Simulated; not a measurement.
# WC, a composed functional: a self-consistent calculation at fixed positions

Program: an electronic-structure code (development build), plane waves with its own PAW datasets. The cell matches entry 2102289 of the Crystallography Open Database, at 0.985 times its volume per atom.

## Input

Lengths are in Å, energies in eV and positions fractional. Keys for the starting density, mixing and convergence are left out.

```yaml
crystal:
  lattice:
    - [2.88403274, 0.0, 0.0]
    - [-1.44201637, 2.49764777, 0.0]
    - [0.0, 0.0, 2.81518288]
  atoms:
    - { symbol: W, position: [0.0, 0.0, 0.0], spin: 0.7 }
    - { symbol: C, position: [0.66667, 0.33333, 0.5] }
  symmetry: { detect: false, time_reversal: true }
kpoints:
  mp_grid: { grid: [4, 4, 4], shift: [0, 0, 0] }
magnetization:
  spin_polarized: true
scf:
  occupations: { method: fermi_dirac }
hamiltonian:
  pseudopotentials: { kind: paw }
  xc: { exchange: pbesol, correlation: pbesol, exx: { coeff: 0.237 } }
basis:
  ecutwfc: 420
```

## Result

The hybrid ran on the mesh above. Its free energy and density were then corrected to a 7×7×6 mesh, by adding the change that a PBEsol run showed between the two meshes.

- Free energy: -10537.3715 eV per cell, -5268.6857 eV per atom (its zero depends on the PAW datasets)
- Valence electrons: 18
- k-points at the start of the run: 36
- Spin: collinear
- Total spin moment of the cell: about 0.0 μB

Electrons near each atom are the smooth valence density's integral over a sphere (radii in Å: W 1.40, C 1.06). The spheres may overlap, only waves up to 11 Å⁻¹ are summed, and the values aren't ionic charges. The spin moments are the program's own, from other spheres that don't overlap.

| Atom | Electrons | Spin moment, μB |
|---|---|---|
| W 1 | 13.07 | 0.02 |
| C 2 | 4.15 | 0.00 |

Long-wave Fourier components of the smooth valence density, as its integral over the cell times exp(-iG·r), in electrons:

| h k l | d, Å | Re | Im |
|---|---|---|---|
| 0 0 1 | 2.815 | 4.55 | 0.00 |
| 0 1 0 | 2.498 | 4.77 | -1.59 |
| 1 0 0 | 2.498 | 4.77 | 1.59 |
| 1 -1 0 | 2.498 | 4.77 | -1.59 |
| 0 1 1 | 1.868 | 3.81 | 0.90 |
| 0 1 -1 | 1.868 | 3.81 | 0.90 |
| 1 0 1 | 1.868 | 3.81 | -0.90 |
| 1 0 -1 | 1.868 | 3.81 | -0.90 |
| 1 -1 1 | 1.868 | 3.81 | 0.90 |
| 1 -1 -1 | 1.868 | 3.81 | 0.90 |
| 1 1 0 | 1.442 | 1.97 | 0.00 |
| 1 -2 0 | 1.442 | 1.97 | 0.00 |
| 2 -1 0 | 1.442 | 1.98 | 0.00 |
| 0 0 2 | 1.408 | 1.78 | 0.00 |

This state isn't known to be the ground state.
